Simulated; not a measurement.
# Cu6Cr2O6, LDA: a self-consistent calculation at fixed positions

Program: an electronic-structure code (development build), plane waves with its own PAW datasets. The cell is a known structure type with other elements put in, at an estimated volume. It was generated, and needn't be a real material.

## Input

Lengths are in Å, energies in eV and positions fractional. Keys for the starting density, mixing and convergence are left out.

```yaml
crystal:
  lattice:
    - [5.2060285, 0.0, 0.0]
    - [0.44439842, 5.32896886, 0.0]
    - [0.0725458, 2.48103617, 5.20339523]
  atoms:
    - { symbol: Cu, position: [0.4366, 0.2585, 0.7445] }
    - { symbol: Cu, position: [0.5634, 0.7415, 0.2555] }
    - { symbol: Cr, position: [0.359, 0.1907, 0.3115] }
    - { symbol: Cr, position: [0.641, 0.8093, 0.6885] }
    - { symbol: Cu, position: [0.8556, 0.2345, 0.0237] }
    - { symbol: Cu, position: [0.1444, 0.7655, 0.9763] }
    - { symbol: O, position: [0.3075, 0.923, 0.6242] }
    - { symbol: O, position: [0.6925, 0.077, 0.3758] }
    - { symbol: O, position: [0.2556, 0.47, 0.3429] }
    - { symbol: O, position: [0.7444, 0.53, 0.6571] }
    - { symbol: O, position: [0.246, 0.1008, 0.0995] }
    - { symbol: O, position: [0.754, 0.8992, 0.9005] }
    - { symbol: Cu, position: [0.0629, 0.7683, 0.4444] }
    - { symbol: Cu, position: [0.9371, 0.2317, 0.5556] }
kpoints:
  mp_grid: { grid: [4, 4, 4], shift: [0.5, 0.5, 0.5] }
magnetization:
  spin_polarized: false
scf:
  occupations: { method: fermi_dirac }
  lower_state_search: "off"
hamiltonian:
  pseudopotentials: { kind: paw }
  xc: lda
basis:
  ecutwfc: 420
```

## Result

- Free energy: -49300.9268 eV per cell, -3521.4948 eV per atom (its zero depends on the PAW datasets)
- Energy extrapolated to zero smearing: -49300.7830 eV per cell
- Valence electrons: 178
- k-points at the start of the run: 32
- Spin: not polarised

Electrons near each atom are the smooth valence density's integral over a sphere (radii in Å: Cu 1.40, Cr 1.40, O 0.95). The spheres may overlap, only waves up to 11 Å⁻¹ are summed, and the values aren't ionic charges.

| Atom | Electrons |
|---|---|
| Cu 1 | 18.58 |
| Cu 2 | 18.58 |
| Cr 3 | 16.58 |
| Cr 4 | 16.58 |
| Cu 5 | 18.67 |
| Cu 6 | 18.67 |
| O 7 | 5.81 |
| O 8 | 5.81 |
| O 9 | 5.81 |
| O 10 | 5.81 |
| O 11 | 5.78 |
| O 12 | 5.78 |
| Cu 13 | 18.69 |
| Cu 14 | 18.69 |

Long-wave Fourier components of the smooth valence density, as its integral over the cell times exp(-iG·r), in electrons:

| h k l | d, Å | Re | Im |
|---|---|---|---|
| 0 0 1 | 5.203 | -13.4 | 0.00 |
| 1 0 0 | 5.186 | 2.20 | 0.00 |
| 0 1 0 | 4.810 | 21.4 | 0.00 |
| 0 1 1 | 4.675 | 13.8 | 0.00 |
| 1 0 -1 | 3.721 | 11.4 | 0.00 |
| 1 1 0 | 3.689 | 5.51 | 0.00 |
| 1 0 1 | 3.627 | -9.89 | 0.00 |
| 1 1 1 | 3.582 | 8.39 | 0.00 |
| 1 -1 0 | 3.385 | -6.57 | 0.00 |
| 1 -1 -1 | 3.372 | -21.6 | 0.00 |
| 0 1 -1 | 2.955 | -9.23 | 0.00 |
| 0 1 2 | 2.861 | -8.53 | 0.00 |
| 0 2 1 | 2.663 | -20.4 | 0.00 |
| 1 1 -1 | 2.645 | 19.6 | 0.00 |

This state isn't known to be the ground state.
